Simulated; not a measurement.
# S8Cr5Tl, PBE: a self-consistent calculation at fixed positions

Program: an electronic-structure code (development build), plane waves with its own PAW datasets. The cell is a known structure type with other elements put in, then strained and with its atoms displaced. It was generated, and needn't be a real material.

## Input

Lengths are in Å, energies in eV and positions fractional. Keys for the starting density, mixing and convergence are left out.

```yaml
crystal:
  lattice:
    - [-0.037337, 3.364896, 0.00974]
    - [8.982284, -1.779572, -0.158312]
    - [2.317346, -0.04701, -8.091597]
  atoms:
    - { symbol: S, position: [0.958932, 0.843668, 0.684049] }
    - { symbol: S, position: [0.103798, 0.139953, 0.344379] }
    - { symbol: Cr, position: [0.808768, 0.572759, 0.853007] }
    - { symbol: Cr, position: [0.215526, 0.404105, 0.161561] }
    - { symbol: S, position: [0.711052, 0.349462, 0.98459] }
    - { symbol: S, position: [0.315152, 0.6568, 0.996057] }
    - { symbol: Cr, position: [0.099731, 0.312514, 0.512358] }
    - { symbol: Cr, position: [0.774936, 0.685731, 0.476852] }
    - { symbol: S, position: [0.55424, 0.149351, 0.693463] }
    - { symbol: S, position: [0.408591, 0.834623, 0.332874] }
    - { symbol: S, position: [0.285544, 0.52111, 0.663311] }
    - { symbol: S, position: [0.75232, 0.483896, 0.339691] }
    - { symbol: Cr, position: [0.466238, 0.011529, 0.495649] }
    - { symbol: Tl, position: [0.03022, 0.008663, 0.999701] }
kpoints:
  mp_grid: { grid: [6, 2, 3], shift: [0.5, 0.5, 0.5] }
magnetization:
  spin_polarized: false
scf:
  occupations: { method: fermi_dirac }
  lower_state_search: "off"
hamiltonian:
  pseudopotentials: { kind: paw }
  xc: pbe
basis:
  ecutwfc: 420
```

## Result

- Free energy: -35554.2147 eV per cell, -2539.5868 eV per atom (its zero depends on the PAW datasets)
- Energy extrapolated to zero smearing: -35553.9033 eV per cell
- Valence electrons: 131
- k-points at the start of the run: 18
- Spin: not polarised

Electrons near each atom are the smooth valence density's integral over a sphere (radii in Å: S 1.32, Cr 1.40, Tl 1.40). The spheres may overlap, only waves up to 11 Å⁻¹ are summed, and the values aren't ionic charges.

| Atom | Electrons |
|---|---|
| S 1 | 5.34 |
| S 2 | 5.64 |
| Cr 3 | 14.08 |
| Cr 4 | 13.57 |
| S 5 | 5.65 |
| S 6 | 5.44 |
| Cr 7 | 13.42 |
| Cr 8 | 13.66 |
| S 9 | 5.36 |
| S 10 | 5.49 |
| S 11 | 5.45 |
| S 12 | 5.44 |
| Cr 13 | 13.88 |
| Tl 14 | 11.15 |

Long-wave Fourier components of the smooth valence density, as its integral over the cell times exp(-iG·r), in electrons:

| h k l | d, Å | Re | Im |
|---|---|---|---|
| 0 1 0 | 8.574 | -12.5 | -2.37 |
| 0 0 1 | 8.051 | -17.2 | -0.34 |
| 0 1 1 | 6.970 | -18.2 | -0.25 |
| 0 1 -1 | 5.165 | -1.76 | -0.04 |
| 0 2 1 | 4.346 | 31.1 | 3.31 |
| 0 2 0 | 4.287 | 14.9 | -1.88 |
| 0 1 2 | 4.137 | -0.99 | -1.56 |
| 0 0 2 | 4.025 | 28.6 | 5.29 |
| 0 2 2 | 3.485 | 16.9 | -2.22 |
| 0 2 -1 | 3.395 | 0.19 | -0.50 |
| 1 -1 0 | 3.313 | 9.57 | -1.55 |
| 0 1 -2 | 3.293 | 23.3 | 0.62 |
| 1 0 0 | 3.289 | 10.3 | -1.40 |
| 1 -1 -1 | 3.133 | -9.01 | 0.15 |

This state isn't known to be the ground state.
